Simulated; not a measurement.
# Pb2Cr2O6, PBE +U: a self-consistent calculation at fixed positions

Program: an electronic-structure code (development build), plane waves with its own PAW datasets. The cell is a known structure type with other elements put in, at an estimated volume. It was generated, and needn't be a real material.

## Input

Lengths are in Å, energies in eV and positions fractional. Keys for the starting density, mixing and convergence are left out.

```yaml
crystal:
  lattice:
    - [7.5173, 0.0, 0.0]
    - [0.0, 3.75865, 0.0]
    - [0.0, 0.0, 4.621155]
  atoms:
    - { symbol: Pb, position: [0.0, 0.0, 0.0] }
    - { symbol: Pb, position: [0.5, 0.0, 0.0] }
    - { symbol: Cr, position: [0.25, 0.5, 0.5668], spin: 3.0 }
    - { symbol: Cr, position: [0.75, 0.5, 0.5668], spin: 3.0 }
    - { symbol: O, position: [0.25, 0.5, 0.2102] }
    - { symbol: O, position: [0.75, 0.5, 0.2102] }
    - { symbol: O, position: [0.25, 0.0, 0.6889] }
    - { symbol: O, position: [0.75, 0.0, 0.6889] }
    - { symbol: O, position: [0.0, 0.5, 0.6889] }
    - { symbol: O, position: [0.5, 0.5, 0.6889] }
kpoints:
  mp_grid: { grid: [3, 5, 4], shift: [0.5, 0.5, 0.0] }
magnetization:
  spin_polarized: true
scf:
  occupations: { method: fermi_dirac }
hamiltonian:
  pseudopotentials: { kind: paw }
  xc: pbe
  hubbard:
    projectors: all-electron-ortho-atomic
    sites:
      - { species: Cr, l: d, u_eff: 6.55 }
      - { species: O, l: p, u_eff: 0.0 }
    v: [{ species: [Cr, O], l: [d, p], v: 0.78, r_cut: 1.977 }]
basis:
  ecutwfc: 420
```

## Result

- Free energy: -33964.2302 eV per cell, -3396.4230 eV per atom (its zero depends on the PAW datasets)
- Energy extrapolated to zero smearing: -33964.2149 eV per cell
- Valence electrons: 92
- k-points at the start of the run: 31 (the crystal's symmetry wasn't imposed)
- Spin: collinear
- Total spin moment of the cell: about 4.0 μB

Electrons near each atom are the smooth valence density's integral over a sphere (radii in Å: Pb 1.40, Cr 1.40, O 0.95). The spheres may overlap, only waves up to 11 Å⁻¹ are summed, and the values aren't ionic charges. The spin moments are the program's own, from other spheres that don't overlap.

| Atom | Electrons | Spin moment, μB |
|---|---|---|
| Pb 1 | 11.95 | -0.01 |
| Pb 2 | 11.95 | -0.01 |
| Cr 3 | 14.67 | 1.76 |
| Cr 4 | 14.67 | 1.76 |
| O 5 | 5.70 | -0.22 |
| O 6 | 5.70 | -0.22 |
| O 7 | 5.72 | -0.09 |
| O 8 | 5.72 | -0.09 |
| O 9 | 5.72 | -0.10 |
| O 10 | 5.72 | -0.10 |

Long-wave Fourier components of the smooth valence density, as the integral over the cell of the density times exp(-iG·r), in electrons:

| h k l | d, Å | Re | Im |
|---|---|---|---|
| 0 0 1 | 4.621 | -5.59 | 18.7 |
| 0 1 0 | 3.759 | -12.6 | 0.00 |
| 2 0 0 | 3.759 | -12.6 | 0.00 |
| 1 1 0 | 3.362 | 0.00 | 0.05 |
| 1 -1 0 | 3.362 | 0.00 | -0.05 |
| 0 1 1 | 2.916 | 28.9 | 1.12 |
| 0 1 -1 | 2.916 | 28.9 | -1.12 |
| 2 0 1 | 2.916 | 28.9 | 1.11 |
| 2 0 -1 | 2.916 | 28.9 | -1.11 |
| 1 1 1 | 2.719 | 0.02 | -0.02 |
| 1 1 -1 | 2.719 | -0.02 | -0.02 |
| 1 -1 1 | 2.719 | -0.02 | 0.02 |
| 1 -1 -1 | 2.719 | 0.02 | 0.02 |
| 2 1 0 | 2.658 | 21.7 | 0.00 |

This state isn't known to be the ground state.
